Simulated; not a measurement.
# Sb2Ni2SmH, PBE: a self-consistent calculation at fixed positions

Program: an electronic-structure code (development build), plane waves with its own PAW datasets. The cell is a crystal's, with a point defect. It was generated, and needn't be a real material.

## Input

Lengths are in Å, energies in eV and positions fractional. Keys for the starting density, mixing and convergence are left out.

```yaml
crystal:
  lattice:
    - [-0.04205, 4.40782, -0.001732]
    - [4.403293, -0.04205, 0.020924]
    - [2.15654, 2.184878, -5.090701]
  atoms:
    - { symbol: Sb, position: [0.372216, 0.364394, 0.253054] }
    - { symbol: Sb, position: [0.625319, 0.59365, 0.741746] }
    - { symbol: Ni, position: [0.720397, 0.27591, 0.503691] }
    - { symbol: Ni, position: [0.230165, 0.713111, 0.514275] }
    - { symbol: Sm, position: [0.008726, 0.013689, 0.992499] }
    - { symbol: H, position: [0.589284, 0.045445, 0.383338] }
kpoints:
  mp_grid: { grid: [5, 5, 4], shift: [0.0, 0.5, 0.5] }
magnetization:
  spin_polarized: false
scf:
  occupations: { method: fermi_dirac }
  lower_state_search: "off"
hamiltonian:
  pseudopotentials: { kind: paw }
  xc: pbe
basis:
  ecutwfc: 420
```

## Result

- Free energy: -32905.3400 eV per cell, -5484.2233 eV per atom (its zero depends on the PAW datasets)
- Energy extrapolated to zero smearing: -32904.9129 eV per cell
- Valence electrons: 83
- k-points at the start of the run: 50
- Spin: not polarised

Electrons near each atom are the smooth valence density's integral over a sphere (radii in Å: Sb 1.40, Ni 1.38, Sm 1.40, H 0.66). The spheres may overlap, only waves up to 11 Å⁻¹ are summed, and the values aren't ionic charges.

| Atom | Electrons |
|---|---|
| Sb 1 | 13.47 |
| Sb 2 | 13.51 |
| Ni 3 | 18.04 |
| Ni 4 | 17.85 |
| Sm 5 | 13.71 |
| H 6 | 0.73 |

Long-wave Fourier components of the smooth valence density, as its integral over the cell times exp(-iG·r), in electrons:

| h k l | d, Å | Re | Im |
|---|---|---|---|
| 0 0 1 | 5.100 | -21.4 | 1.88 |
| 0 1 0 | 4.056 | -10.6 | -3.53 |
| 1 0 1 | 4.047 | -1.31 | -0.15 |
| 1 0 0 | 4.045 | -5.83 | -0.46 |
| 0 1 1 | 4.028 | 1.71 | -2.93 |
| 1 -1 0 | 3.145 | -0.35 | -5.10 |
| 1 1 1 | 3.085 | 0.05 | -1.79 |
| 0 1 -1 | 2.703 | 24.3 | 1.29 |
| 1 0 2 | 2.693 | 16.9 | 0.24 |
| 1 0 -1 | 2.691 | 19.7 | -1.45 |
| 1 -1 1 | 2.686 | 33.7 | 2.39 |
| 0 1 2 | 2.679 | 17.2 | 2.92 |
| 1 -1 -1 | 2.668 | 31.0 | 4.13 |
| 1 1 0 | 2.647 | 32.8 | 4.26 |

This state isn't known to be the ground state.
